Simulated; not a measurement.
# Ca2Ag6O8, r2SCAN: a self-consistent calculation at fixed positions

Program: an electronic-structure code (development build), plane waves with its own PAW datasets. The cell is a known structure type with other elements put in, then strained and with its atoms displaced. It was generated, and needn't be a real material.

## Input

Lengths are in Å, energies in eV and positions fractional. Keys for the starting density, mixing and convergence are left out.

```yaml
crystal:
  lattice:
    - [6.209542, -0.007972, -0.016563]
    - [-0.007972, 6.177941, -0.04752]
    - [-0.016563, -0.04752, 6.197737]
  atoms:
    - { symbol: Ca, position: [0.007189, 0.004275, 0.00487] }
    - { symbol: Ca, position: [0.50231, 0.495, 0.507023] }
    - { symbol: Ag, position: [0.251772, 0.984772, 0.473163] }
    - { symbol: Ag, position: [0.512893, 0.749241, 0.996255] }
    - { symbol: Ag, position: [0.756003, 0.994339, 0.497598] }
    - { symbol: Ag, position: [0.50482, 0.25647, 0.00941] }
    - { symbol: Ag, position: [0.00737, 0.499597, 0.747573] }
    - { symbol: Ag, position: [0.007727, 0.497522, 0.253258] }
    - { symbol: O, position: [0.237545, 0.247415, 0.256389] }
    - { symbol: O, position: [0.237253, 0.746363, 0.738229] }
    - { symbol: O, position: [0.732652, 0.748386, 0.250318] }
    - { symbol: O, position: [0.748429, 0.256785, 0.762602] }
    - { symbol: O, position: [0.737806, 0.751419, 0.747004] }
    - { symbol: O, position: [0.743925, 0.255205, 0.241902] }
    - { symbol: O, position: [0.252393, 0.243755, 0.744872] }
    - { symbol: O, position: [0.254647, 0.750273, 0.252962] }
kpoints:
  mp_grid: { grid: [3, 3, 3], shift: [0.0, 0.0, 0.0] }
magnetization:
  spin_polarized: false
scf:
  occupations: { method: fermi_dirac }
  lower_state_search: "off"
hamiltonian:
  pseudopotentials: { kind: paw }
  xc: r2scan
basis:
  ecutwfc: 500
```

## Result

- Free energy: -53808.9077 eV per cell, -3363.0567 eV per atom (its zero depends on the PAW datasets)
- Energy extrapolated to zero smearing: -53808.8211 eV per cell
- Valence electrons: 182
- k-points at the start of the run: 14
- Spin: not polarised

Electrons near each atom are the smooth valence density's integral over a sphere (radii in Å: Ca 1.40, Ag 1.40, O 0.95). The spheres may overlap, only waves up to 11 Å⁻¹ are summed, and the values aren't ionic charges.

| Atom | Electrons |
|---|---|
| Ca 1 | 8.29 |
| Ca 2 | 8.31 |
| Ag 3 | 18.17 |
| Ag 4 | 18.09 |
| Ag 5 | 18.01 |
| Ag 6 | 18.07 |
| Ag 7 | 18.06 |
| Ag 8 | 18.05 |
| O 9 | 5.58 |
| O 10 | 5.55 |
| O 11 | 5.56 |
| O 12 | 5.54 |
| O 13 | 5.56 |
| O 14 | 5.56 |
| O 15 | 5.52 |
| O 16 | 5.60 |

Long-wave Fourier components of the smooth valence density, as its integral over the cell times exp(-iG·r), in electrons:

| h k l | d, Å | Re | Im |
|---|---|---|---|
| 1 0 0 | 6.210 | -0.21 | 0.02 |
| 0 0 1 | 6.197 | -0.72 | -3.59 |
| 0 1 0 | 6.177 | -1.12 | 1.44 |
| 0 1 -1 | 4.409 | -15.1 | 0.42 |
| 1 0 -1 | 4.398 | -15.0 | 2.10 |
| 1 -1 0 | 4.385 | -15.4 | 1.50 |
| 1 0 1 | 4.375 | -19.7 | 2.94 |
| 1 1 0 | 4.374 | -15.1 | -0.53 |
| 0 1 1 | 4.342 | -17.4 | -6.05 |
| 1 1 -1 | 3.598 | 2.07 | -0.64 |
| 1 -1 1 | 3.592 | -0.45 | 0.19 |
| 1 -1 -1 | 3.568 | 3.72 | -0.55 |
| 1 1 1 | 3.549 | -2.35 | -1.16 |
| 2 0 0 | 3.105 | 0.72 | -7.90 |

This state isn't known to be the ground state.
